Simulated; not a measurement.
# Th2Se6Mn2, PBE: a self-consistent calculation at fixed positions

Program: an electronic-structure code (development build), plane waves with its own PAW datasets. The cell is disordered. It was generated, and needn't be a real material.

## Input

Lengths are in Å, energies in eV and positions fractional. Keys for the starting density, mixing and convergence are left out.

```yaml
crystal:
  lattice:
    - [6.857202, 1.552138, -1.00622]
    - [-0.153863, 6.9526, 0.352634]
    - [-2.125686, 1.167738, 6.06394]
  atoms:
    - { symbol: Th, position: [0.618085, 0.982922, 0.861001] }
    - { symbol: Th, position: [0.210773, 0.069797, 0.100118] }
    - { symbol: Se, position: [0.981993, 0.604234, 0.875792] }
    - { symbol: Se, position: [0.531204, 0.546398, 0.682015] }
    - { symbol: Mn, position: [0.7958, 0.315811, 0.16696] }
    - { symbol: Mn, position: [0.749851, 0.936641, 0.431881] }
    - { symbol: Se, position: [0.837262, 0.390347, 0.579735] }
    - { symbol: Se, position: [0.400774, 0.600136, 0.069144] }
    - { symbol: Se, position: [0.191998, 0.402221, 0.527958] }
    - { symbol: Se, position: [0.190804, 0.85329, 0.587387] }
kpoints:
  mp_grid: { grid: [3, 3, 3], shift: [0.0, 0.5, 0.5] }
magnetization:
  spin_polarized: false
scf:
  occupations: { method: fermi_dirac }
  lower_state_search: "off"
hamiltonian:
  pseudopotentials: { kind: paw }
  xc: pbe
basis:
  ecutwfc: 420
```

## Result

- Free energy: -67075.4695 eV per cell, -6707.5469 eV per atom (its zero depends on the PAW datasets)
- Energy extrapolated to zero smearing: -67075.1804 eV per cell
- Valence electrons: 150
- k-points at the start of the run: 14
- Spin: not polarised

Electrons near each atom are the smooth valence density's integral over a sphere (radii in Å: Th 1.40, Se 1.40, Mn 1.40). The spheres may overlap, only waves up to 11 Å⁻¹ are summed, and the values aren't ionic charges.

| Atom | Electrons |
|---|---|
| Th 1 | 8.37 |
| Th 2 | 8.36 |
| Se 3 | 14.87 |
| Se 4 | 14.88 |
| Mn 5 | 13.93 |
| Mn 6 | 13.96 |
| Se 7 | 14.88 |
| Se 8 | 14.83 |
| Se 9 | 14.83 |
| Se 10 | 14.91 |

Long-wave Fourier components of the smooth valence density, as its integral over the cell times exp(-iG·r), in electrons:

| h k l | d, Å | Re | Im |
|---|---|---|---|
| 0 1 0 | 6.416 | -27.2 | 5.38 |
| 1 0 0 | 6.147 | 5.83 | 5.45 |
| 1 0 -1 | 5.686 | -14.8 | -2.51 |
| 0 0 1 | 5.599 | -14.9 | 17.7 |
| 1 1 0 | 5.382 | 15.1 | -8.63 |
| 0 1 1 | 5.202 | -19.2 | -11.3 |
| 1 -1 -1 | 4.376 | -17.7 | -4.46 |
| 1 1 -1 | 4.144 | 3.38 | 4.21 |
| 1 -1 0 | 3.864 | -15.4 | 11.2 |
| 1 1 1 | 3.660 | 2.34 | -8.21 |
| 0 1 -1 | 3.641 | 10.4 | 19.7 |
| 2 0 -1 | 3.474 | 15.3 | -5.78 |
| 1 0 1 | 3.414 | -2.67 | 0.51 |
| 0 2 1 | 3.322 | -4.19 | -36.5 |

This state isn't known to be the ground state.
